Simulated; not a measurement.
# Ru2PrGe2, PBE: a self-consistent calculation at fixed positions

Program: an electronic-structure code (development build), plane waves with its own PAW datasets. The cell is strained, with displaced atoms. It was generated, and needn't be a real material.

## Input

Lengths are in Å, energies in eV and positions fractional. Keys for the starting density, mixing and convergence are left out.

```yaml
crystal:
  lattice:
    - [-0.047867, 4.205027, 0.045347]
    - [4.197893, -0.047867, 0.005225]
    - [2.068871, 2.025276, -4.894543]
  atoms:
    - { symbol: Ru, position: [0.807303, 0.226766, 0.497642], spin: 2.0 }
    - { symbol: Ru, position: [0.162873, 0.739599, 0.500396], spin: -2.0 }
    - { symbol: Pr, position: [0.020574, 0.042188, 0.006744], spin: 2.0 }
    - { symbol: Ge, position: [0.367552, 0.353757, 0.252693], spin: 0.0 }
    - { symbol: Ge, position: [0.619018, 0.653156, 0.742998], spin: 0.0 }
kpoints:
  mp_grid: { grid: [5, 5, 4], shift: [0.0, 0.5, 0.0] }
magnetization:
  spin_polarized: true
scf:
  occupations: { method: cold, width: 0.0149 }
hamiltonian:
  pseudopotentials: { kind: paw }
  xc: pbe
basis:
  ecutwfc: 420
```

## Result

- Free energy: -27282.8144 eV per cell, -5456.5629 eV per atom (its zero depends on the PAW datasets)
- Energy extrapolated to zero smearing: -27282.8144 eV per cell
- Valence electrons: 73
- k-points at the start of the run: 51
- Spin: collinear
- Total spin moment of the cell: about 2.0 μB

Electrons near each atom are the smooth valence density's integral over a sphere (radii in Å: Ru 1.40, Pr 1.40, Ge 1.40). The spheres may overlap, only waves up to 11 Å⁻¹ are summed, and the values aren't ionic charges. The spin moments are the program's own, from other spheres that don't overlap.

| Atom | Electrons | Spin moment, μB |
|---|---|---|
| Ru 1 | 15.63 | -0.05 |
| Ru 2 | 15.62 | -0.04 |
| Pr 3 | 10.50 | 1.97 |
| Ge 4 | 13.68 | 0.00 |
| Ge 5 | 13.81 | 0.00 |

Long-wave Fourier components of the smooth valence density, as its integral over the cell times exp(-iG·r), in electrons:

| h k l | d, Å | Re | Im |
|---|---|---|---|
| 0 0 1 | 4.919 | -17.8 | -0.57 |
| 1 0 0 | 3.896 | 2.43 | -0.69 |
| 0 1 0 | 3.864 | -4.66 | -1.64 |
| 0 1 1 | 3.856 | -11.3 | -2.32 |
| 1 0 1 | 3.836 | -17.7 | -3.17 |
| 1 -1 0 | 3.005 | 7.62 | 2.21 |
| 1 1 1 | 2.937 | 6.76 | -5.27 |
| 1 0 -1 | 2.613 | 9.99 | -0.69 |
| 0 1 -1 | 2.588 | 18.3 | -1.55 |
| 0 1 2 | 2.580 | 16.3 | -1.35 |
| 1 -1 -1 | 2.579 | 20.9 | 0.62 |
| 1 0 2 | 2.559 | 24.2 | 0.72 |
| 1 -1 1 | 2.549 | 15.5 | 0.06 |
| 1 1 0 | 2.541 | 15.7 | 1.27 |

This state isn't known to be the ground state. An open f shell has many self-consistent states, and a run often ends in a higher one.
